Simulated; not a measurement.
# H4Mo2Fe2, PBE: a self-consistent calculation at fixed positions

Program: an electronic-structure code (development build), plane waves with its own PAW datasets. The cell is a known structure type with other elements put in, at an estimated volume. It was generated, and needn't be a real material.

## Input

Lengths are in Å, energies in eV and positions fractional. Keys for the starting density, mixing and convergence are left out.

```yaml
crystal:
  lattice:
    - [4.781431, 0.0, 0.0]
    - [-0.585482, 4.734195, 0.0]
    - [0.0, 0.0, 2.879218]
  atoms:
    - { symbol: H, position: [0.0, 0.0, 0.0] }
    - { symbol: Mo, position: [0.274, 0.231, 0.5] }
    - { symbol: Mo, position: [0.726, 0.769, 0.5] }
    - { symbol: H, position: [0.5, 0.0, 0.0] }
    - { symbol: H, position: [0.0, 0.5, 0.5] }
    - { symbol: H, position: [0.5, 0.5, 0.0] }
    - { symbol: Fe, position: [0.2, 0.736, 0.0] }
    - { symbol: Fe, position: [0.8, 0.264, 0.0] }
kpoints:
  mp_grid: { grid: [4, 4, 6], shift: [0.0, 0.0, 0.0] }
magnetization:
  spin_polarized: false
scf:
  occupations: { method: fermi_dirac, width: 0.0231 }
  lower_state_search: "off"
hamiltonian:
  pseudopotentials: { kind: paw }
  xc: pbe
basis:
  ecutwfc: 420
```

## Result

- Free energy: -18935.6709 eV per cell, -2366.9589 eV per atom (its zero depends on the PAW datasets)
- Energy extrapolated to zero smearing: -18935.6681 eV per cell
- Valence electrons: 64
- k-points at the start of the run: 40
- Spin: not polarised

Electrons near each atom are the smooth valence density's integral over a sphere (radii in Å: H 0.66, Mo 1.40, Fe 1.40). The spheres may overlap, only waves up to 11 Å⁻¹ are summed, and the values aren't ionic charges.

| Atom | Electrons |
|---|---|
| H 1 | 0.74 |
| Mo 2 | 12.67 |
| Mo 3 | 12.67 |
| H 4 | 0.69 |
| H 5 | 0.69 |
| H 6 | 0.67 |
| Fe 7 | 16.08 |
| Fe 8 | 16.08 |

Long-wave Fourier components of the smooth valence density, as its integral over the cell times exp(-iG·r), in electrons:

| h k l | d, Å | Re | Im |
|---|---|---|---|
| 1 0 0 | 4.745 | 5.33 | 0.00 |
| 0 1 0 | 4.734 | 0.16 | 0.00 |
| 1 -1 0 | 3.578 | -7.01 | 0.00 |
| 1 1 0 | 3.163 | 5.54 | 0.00 |
| 0 0 1 | 2.879 | 8.92 | 0.00 |
| 1 0 1 | 2.462 | 6.99 | 0.00 |
| 1 0 -1 | 2.462 | 6.99 | 0.00 |
| 0 1 1 | 2.460 | -2.12 | 0.00 |
| 0 1 -1 | 2.460 | -2.12 | 0.00 |
| 2 0 0 | 2.373 | -24.7 | 0.00 |
| 0 2 0 | 2.367 | -28.3 | 0.00 |
| 1 -1 1 | 2.243 | -27.3 | 0.00 |
| 1 -1 -1 | 2.243 | -27.3 | 0.00 |
| 2 -1 0 | 2.234 | -13.8 | 0.00 |

This state isn't known to be the ground state.
